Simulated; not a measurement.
# Co2O4H4, PBE: a self-consistent calculation at fixed positions

Program: an electronic-structure code (development build), plane waves with its own PAW datasets. The cell is a known structure type with other elements put in, at an estimated volume. It was generated, and needn't be a real material.

## Input

Lengths are in Å, energies in eV and positions fractional. Keys for the starting density, mixing and convergence are left out.

```yaml
crystal:
  lattice:
    - [2.860213, 0.0, 0.0]
    - [1.430106, -5.140347, 0.0]
    - [0.0, 0.0, -5.101429]
  atoms:
    - { symbol: Co, position: [0.182, 0.636, 0.75], spin: 3.0 }
    - { symbol: Co, position: [0.818, 0.364, 0.25], spin: 3.0 }
    - { symbol: O, position: [0.5583, 0.8834, 0.7466] }
    - { symbol: O, position: [0.4417, 0.1166, 0.2466] }
    - { symbol: O, position: [0.7994, 0.4012, 0.8033] }
    - { symbol: O, position: [0.2006, 0.5988, 0.3033] }
    - { symbol: H, position: [0.5058, 0.9884, 0.5882] }
    - { symbol: H, position: [0.4942, 0.0116, 0.0882] }
    - { symbol: H, position: [0.9001, 0.1998, 0.8086] }
    - { symbol: H, position: [0.0999, 0.8002, 0.3086] }
kpoints:
  mp_grid: { grid: [6, 4, 4], shift: [0.5, 0.5, 0.5] }
magnetization:
  spin_polarized: true
scf:
  occupations: { method: fermi_dirac }
hamiltonian:
  pseudopotentials: { kind: paw }
  xc: pbe
basis:
  ecutwfc: 420
```

## Result

- Free energy: -12582.8924 eV per cell, -1258.2892 eV per atom (its zero depends on the PAW datasets)
- Energy extrapolated to zero smearing: -12582.8693 eV per cell
- Valence electrons: 62
- k-points at the start of the run: 24
- Spin: collinear
- Total spin moment of the cell: about 2.1 μB

Electrons near each atom are the smooth valence density's integral over a sphere (radii in Å: Co 1.39, O 0.95, H 0.66). The spheres may overlap, only waves up to 11 Å⁻¹ are summed, and the values aren't ionic charges. The spin moments are the program's own, from other spheres that don't overlap.

| Atom | Electrons | Spin moment, μB |
|---|---|---|
| Co 1 | 17.35 | 0.84 |
| Co 2 | 17.35 | 0.84 |
| O 3 | 5.90 | -0.01 |
| O 4 | 5.90 | -0.01 |
| O 5 | 5.83 | 0.04 |
| O 6 | 5.83 | 0.04 |
| H 7 | 1.06 | 0.00 |
| H 8 | 1.06 | 0.00 |
| H 9 | 0.89 | 0.00 |
| H 10 | 0.89 | 0.00 |

Long-wave Fourier components of the smooth valence density, as the integral over the cell of the density times exp(-iG·r), in electrons:

| h k l | d, Å | Re | Im |
|---|---|---|---|
| 0 1 0 | 5.140 | -18.6 | 0.00 |
| 0 1 1 | 3.621 | -20.7 | -2.56 |
| 0 1 -1 | 3.621 | 20.7 | -2.56 |
| 1 0 0 | 2.756 | 4.41 | 0.00 |
| 1 1 0 | 2.756 | 4.41 | 0.00 |
| 0 2 0 | 2.570 | 0.43 | 0.00 |
| 0 0 2 | 2.551 | -37.2 | 4.30 |
| 1 0 1 | 2.425 | 10.3 | 2.44 |
| 1 0 -1 | 2.425 | -10.3 | 2.44 |
| 1 1 1 | 2.425 | -10.3 | -2.44 |
| 1 1 -1 | 2.425 | 10.3 | -2.44 |
| 0 2 1 | 2.295 | 7.95 | 1.84 |
| 0 2 -1 | 2.295 | -7.95 | 1.84 |
| 0 1 2 | 2.285 | 13.3 | -4.26 |

This state isn't known to be the ground state.
